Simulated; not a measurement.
# SbNaF6, a composed functional: a self-consistent calculation at fixed positions

Program: an electronic-structure code (development build), plane waves with its own PAW datasets. The cell is a known structure type with other elements put in, at an estimated volume, with no exact symmetry. It was generated, and needn't be a real material.

## Input

Lengths are in Å, energies in eV and positions fractional. Keys for the starting density, mixing and convergence are left out.

```yaml
crystal:
  lattice:
    - [0.07387419, 4.27187725, 4.26779403]
    - [4.30046477, 0.03667669, 4.30499153]
    - [4.27961719, 4.28822717, 0.05752427]
  atoms:
    - { symbol: Sb, position: [0.009301, 0.997912, 0.990974] }
    - { symbol: Na, position: [0.507086, 0.497648, 0.498172] }
    - { symbol: F, position: [0.803702, 0.213963, 0.219496] }
    - { symbol: F, position: [0.219215, 0.787106, 0.233568] }
    - { symbol: F, position: [0.215436, 0.783808, 0.773333] }
    - { symbol: F, position: [0.768023, 0.216761, 0.797783] }
    - { symbol: F, position: [0.20909, 0.230762, 0.791443] }
    - { symbol: F, position: [0.753625, 0.784046, 0.240097] }
kpoints:
  mp_grid: { grid: [4, 4, 4], shift: [0.0, 0.5, 0.0] }
magnetization:
  spin_polarized: false
scf:
  occupations: { method: fermi_dirac }
  lower_state_search: "off"
hamiltonian:
  pseudopotentials: { kind: paw }
  xc: { exchange: rpbe, correlation: lda }
basis:
  ecutwfc: 420
```

## Result

- Free energy: -12973.9933 eV per cell, -1621.7492 eV per atom (its zero depends on the PAW datasets)
- Energy extrapolated to zero smearing: -12973.9933 eV per cell
- Valence electrons: 66
- k-points at the start of the run: 32
- Spin: not polarised

Electrons near each atom are the smooth valence density's integral over a sphere (radii in Å: Sb 1.40, Na 1.40, F 0.96). The spheres may overlap, only waves up to 11 Å⁻¹ are summed, and the values aren't ionic charges.

| Atom | Electrons |
|---|---|
| Sb 1 | 14.33 |
| Na 2 | 8.24 |
| F 3 | 6.77 |
| F 4 | 6.75 |
| F 5 | 6.79 |
| F 6 | 6.79 |
| F 7 | 6.79 |
| F 8 | 6.73 |

Long-wave Fourier components of the smooth valence density, as its integral over the cell times exp(-iG·r), in electrons:

| h k l | d, Å | Re | Im |
|---|---|---|---|
| 1 1 1 | 4.981 | 8.79 | 0.01 |
| 0 1 0 | 4.924 | 11.5 | -0.08 |
| 0 0 1 | 4.892 | 10.5 | 0.03 |
| 1 0 0 | 4.867 | 11.0 | -0.17 |
| 1 0 1 | 4.261 | 31.3 | 0.18 |
| 1 1 0 | 4.257 | 31.1 | -1.86 |
| 0 1 1 | 4.252 | 31.3 | -2.65 |
| 1 2 1 | 3.042 | 5.37 | 0.32 |
| 1 1 2 | 3.029 | 5.36 | 0.99 |
| 2 1 1 | 3.018 | 4.99 | -2.43 |
| 0 1 -1 | 3.005 | 5.86 | -1.95 |
| 1 -1 0 | 2.991 | 6.23 | 0.89 |
| 1 0 -1 | 2.975 | 5.91 | -1.29 |
| 1 2 2 | 2.591 | -0.74 | 0.10 |

This state isn't known to be the ground state.
